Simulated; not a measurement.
# Ni2F6, PBE with spin-orbit coupling: a self-consistent calculation at fixed positions

Program: an electronic-structure code (development build), plane waves with its own PAW datasets. The cell is a known structure type with other elements put in, at an estimated volume. It was generated, and needn't be a real material.

## Input

Lengths are in Å, energies in eV and positions fractional. Keys for the starting density, mixing and convergence are left out.

```yaml
crystal:
  lattice:
    - [0.0, -2.712136, 3.982833]
    - [2.212654, -1.56838, -3.982833]
    - [3.034133, 1.56838, 3.982833]
  atoms:
    - { symbol: Ni, position: [0.0, 0.0, 0.0], spin: 2, spin_axis: [0.0, -0.56285, 0.82656] }
    - { symbol: Ni, position: [0.5, 0.5, 0.5], spin: 2, spin_axis: [0.0, -0.56285, 0.82656] }
    - { symbol: F, position: [0.4, 0.9, 0.75] }
    - { symbol: F, position: [0.1, 0.25, 0.75] }
    - { symbol: F, position: [0.75, 0.6, 0.75] }
    - { symbol: F, position: [0.6, 0.1, 0.25] }
    - { symbol: F, position: [0.9, 0.75, 0.25] }
    - { symbol: F, position: [0.25, 0.4, 0.25] }
kpoints:
  mp_grid: { grid: [5, 5, 4], shift: [0.0, 0.0, 0.5] }
magnetization:
  noncollinear: true
  spin_orbit: true
scf:
  occupations: { method: fermi_dirac }
hamiltonian:
  pseudopotentials: { kind: paw_fr }
  xc: pbe
basis:
  ecutwfc: 420
```

## Result

- Free energy: -16526.2262 eV per cell, -2065.7783 eV per atom (its zero depends on the PAW datasets)
- Energy extrapolated to zero smearing: -16526.1825 eV per cell
- Valence electrons: 78
- k-points at the start of the run: 50
- Spin: spinor wavefunctions
- Total spin moment of the cell: about (0.0, -1.2, 1.7) μB

Electrons near each atom are the smooth valence density's integral over a sphere (radii in Å: Ni 1.38, F 0.96). The spheres may overlap, only waves up to 11 Å⁻¹ are summed, and the values aren't ionic charges. The spin moments are the program's own, under a smooth weight round each atom that overlaps its neighbours', so an atom can show some of a neighbour's spin and they needn't add up to the total.

| Atom | Electrons | Spin moment (x, y, z), μB |
|---|---|---|
| Ni 1 | 18.13 | 0.10, -0.61, 0.62 |
| Ni 2 | 18.13 | -0.10, -0.35, 0.79 |
| F 3 | 6.66 | 0.00, -0.07, 0.11 |
| F 4 | 6.66 | 0.00, -0.07, 0.11 |
| F 5 | 6.66 | 0.00, -0.07, 0.11 |
| F 6 | 6.66 | 0.00, -0.07, 0.11 |
| F 7 | 6.66 | 0.00, -0.07, 0.11 |
| F 8 | 6.66 | 0.00, -0.07, 0.11 |

Long-wave Fourier components of the smooth valence density, as its integral over the cell times exp(-iG·r), in electrons:

| h k l | d, Å | Re | Im |
|---|---|---|---|
| 1 0 1 | 3.538 | 30.4 | 0.00 |
| 1 -1 0 | 3.538 | 30.4 | 0.00 |
| 0 1 -1 | 3.538 | 30.4 | 0.00 |
| 1 0 -1 | 2.606 | 23.0 | 0.00 |
| 0 1 1 | 2.606 | 23.0 | 0.00 |
| 1 -1 2 | 2.606 | 23.0 | 0.00 |
| 1 1 0 | 2.409 | 9.81 | 0.00 |
| 2 -1 1 | 2.409 | 9.81 | 0.00 |
| 1 -2 1 | 2.409 | 9.81 | 0.00 |
| 0 0 2 | 2.224 | -3.76 | 0.00 |
| 2 -1 0 | 2.119 | 21.6 | 0.00 |
| 1 1 1 | 2.119 | 21.6 | 0.00 |
| 1 1 -1 | 2.119 | -21.6 | 0.00 |
| 1 -2 0 | 2.119 | -21.6 | 0.00 |

This state isn't known to be the ground state.
